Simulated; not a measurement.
# Cu4Zn2Si2S8, a composed functional: a self-consistent calculation at fixed positions

Program: an electronic-structure code (development build), plane waves with its own PAW datasets. The cell matches entry 2229829 of the Crystallography Open Database, at 1.048 times its volume per atom.

## Input

Lengths are in Å, energies in eV and positions fractional. Keys for the starting density, mixing and convergence are left out.

```yaml
crystal:
  lattice:
    - [7.554571, 0.0, 0.0]
    - [0.0, 6.500929, 0.0]
    - [0.0, 0.0, 6.236122]
  atoms:
    - { symbol: Cu, position: [0.24741, 0.17426, 0.33723] }
    - { symbol: Cu, position: [0.25259, 0.82574, 0.83723] }
    - { symbol: Cu, position: [0.75259, 0.17426, 0.33723] }
    - { symbol: Cu, position: [0.74741, 0.82574, 0.83723] }
    - { symbol: Zn, position: [0.0, 0.34747, 0.84124] }
    - { symbol: Zn, position: [0.5, 0.65253, 0.34124] }
    - { symbol: Si, position: [0.0, 0.6743, 0.3451] }
    - { symbol: Si, position: [0.5, 0.3257, 0.8451] }
    - { symbol: S, position: [0.0, 0.3611, 0.4632] }
    - { symbol: S, position: [0.5, 0.6389, 0.9632] }
    - { symbol: S, position: [0.0, 0.6784, 0.9961] }
    - { symbol: S, position: [0.5, 0.3216, 0.4961] }
    - { symbol: S, position: [0.26269, 0.1724, 0.9589] }
    - { symbol: S, position: [0.23731, 0.8276, 0.4589] }
    - { symbol: S, position: [0.73731, 0.1724, 0.9589] }
    - { symbol: S, position: [0.76269, 0.8276, 0.4589] }
kpoints:
  mp_grid: { grid: [3, 3, 3], shift: [0.0, 0.0, 0.5] }
magnetization:
  spin_polarized: false
scf:
  occupations: { method: gaussian, width: 0.0973 }
  lower_state_search: "off"
hamiltonian:
  pseudopotentials: { kind: paw }
  xc:
    exchange: { pbe: { weight: 1.0, kappa: 0.874, mu: 0.1471 } }
    correlation: pbe
basis:
  ecutwfc: 420
```

## Result

- Free energy: -41308.2424 eV per cell, -2581.7652 eV per atom (its zero depends on the PAW datasets)
- Energy extrapolated to zero smearing: -41308.2424 eV per cell
- Valence electrons: 156
- k-points at the start of the run: 8
- Spin: not polarised

Electrons near each atom are the smooth valence density's integral over a sphere (radii in Å: Cu 1.40, Zn 1.40, Si 1.40, S 1.32). The spheres may overlap, only waves up to 11 Å⁻¹ are summed, and the values aren't ionic charges.

| Atom | Electrons |
|---|---|
| Cu 1 | 18.60 |
| Cu 2 | 18.60 |
| Cu 3 | 18.60 |
| Cu 4 | 18.60 |
| Zn 5 | 11.35 |
| Zn 6 | 11.35 |
| Si 7 | 3.94 |
| Si 8 | 3.94 |
| S 9 | 5.48 |
| S 10 | 5.48 |
| S 11 | 5.48 |
| S 12 | 5.48 |
| S 13 | 5.45 |
| S 14 | 5.45 |
| S 15 | 5.45 |
| S 16 | 5.45 |

Long-wave Fourier components of the smooth valence density, as its integral over the cell times exp(-iG·r), in electrons:

| h k l | d, Å | Re | Im |
|---|---|---|---|
| 0 1 0 | 6.501 | 15.9 | 0.00 |
| 1 1 0 | 4.928 | 0.00 | -11.1 |
| 1 -1 0 | 4.928 | 0.00 | 11.1 |
| 1 0 1 | 4.809 | 6.73 | 10.2 |
| 1 0 -1 | 4.809 | 6.73 | -10.2 |
| 0 1 1 | 4.500 | -31.7 | 19.5 |
| 0 1 -1 | 4.500 | 31.7 | 19.5 |
| 1 1 1 | 3.866 | -4.42 | -7.35 |
| 1 1 -1 | 3.866 | -4.42 | 7.35 |
| 1 -1 1 | 3.866 | -4.42 | -7.35 |
| 1 -1 -1 | 3.866 | -4.42 | 7.35 |
| 2 0 0 | 3.777 | -41.7 | 0.00 |
| 2 1 0 | 3.266 | -50.8 | 0.00 |
| 2 -1 0 | 3.266 | -50.8 | 0.00 |

This state isn't known to be the ground state.
